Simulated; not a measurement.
# TiInPd2, PBE: a self-consistent calculation at fixed positions

Program: an electronic-structure code (development build), plane waves with its own PAW datasets. The cell is a known structure type with other elements put in, then strained and with its atoms displaced. It was generated, and needn't be a real material.

## Input

Lengths are in Å, energies in eV and positions fractional. Keys for the starting density, mixing and convergence are left out.

```yaml
crystal:
  lattice:
    - [0.038733, 3.261619, 3.118407]
    - [3.266055, 0.066954, 3.090185]
    - [3.350619, 3.317961, -0.01761]
  atoms:
    - { symbol: Ti, position: [0.993683, 0.976175, 0.010859] }
    - { symbol: In, position: [0.519489, 0.415499, 0.531701] }
    - { symbol: Pd, position: [0.220486, 0.246286, 0.285332] }
    - { symbol: Pd, position: [0.753031, 0.696168, 0.8114] }
kpoints:
  mp_grid: { grid: [5, 5, 5], shift: [0.0, 0.5, 0.0] }
magnetization:
  spin_polarized: false
scf:
  occupations: { method: fermi_dirac }
  lower_state_search: "off"
hamiltonian:
  pseudopotentials: { kind: paw }
  xc: pbe
basis:
  ecutwfc: 420
```

## Result

- Free energy: -22045.2224 eV per cell, -5511.3056 eV per atom (its zero depends on the PAW datasets)
- Energy extrapolated to zero smearing: -22045.1709 eV per cell
- Valence electrons: 61
- k-points at the start of the run: 63
- Spin: not polarised

Electrons near each atom are the smooth valence density's integral over a sphere (radii in Å: Ti 1.40, In 1.40, Pd 1.40). The spheres may overlap, only waves up to 11 Å⁻¹ are summed, and the values aren't ionic charges.

| Atom | Electrons |
|---|---|
| Ti 1 | 10.80 |
| In 2 | 11.71 |
| Pd 3 | 17.42 |
| Pd 4 | 17.42 |

Long-wave Fourier components of the smooth valence density, as the integral over the cell of the density times exp(-iG·r), in electrons:

| h k l | d, Å | Re | Im |
|---|---|---|---|
| 0 0 1 | 3.773 | 1.77 | 0.55 |
| 1 1 1 | 3.745 | -1.09 | -0.80 |
| 1 0 0 | 3.691 | 2.31 | 1.64 |
| 0 1 0 | 3.647 | -3.48 | -3.97 |
| 0 1 1 | 3.287 | -9.24 | 6.39 |
| 1 0 1 | 3.255 | -8.39 | 2.57 |
| 1 1 0 | 3.113 | -8.68 | -1.76 |
| 1 1 2 | 2.358 | 28.8 | -5.80 |
| 1 0 -1 | 2.277 | 27.5 | 7.69 |
| 1 -1 0 | 2.270 | 26.8 | -5.66 |
| 2 1 1 | 2.254 | 28.2 | 2.11 |
| 0 1 -1 | 2.245 | 24.3 | 12.7 |
| 1 2 1 | 2.244 | 26.3 | 7.59 |
| 0 1 2 | 1.998 | 0.08 | -0.52 |

This state isn't known to be the ground state.
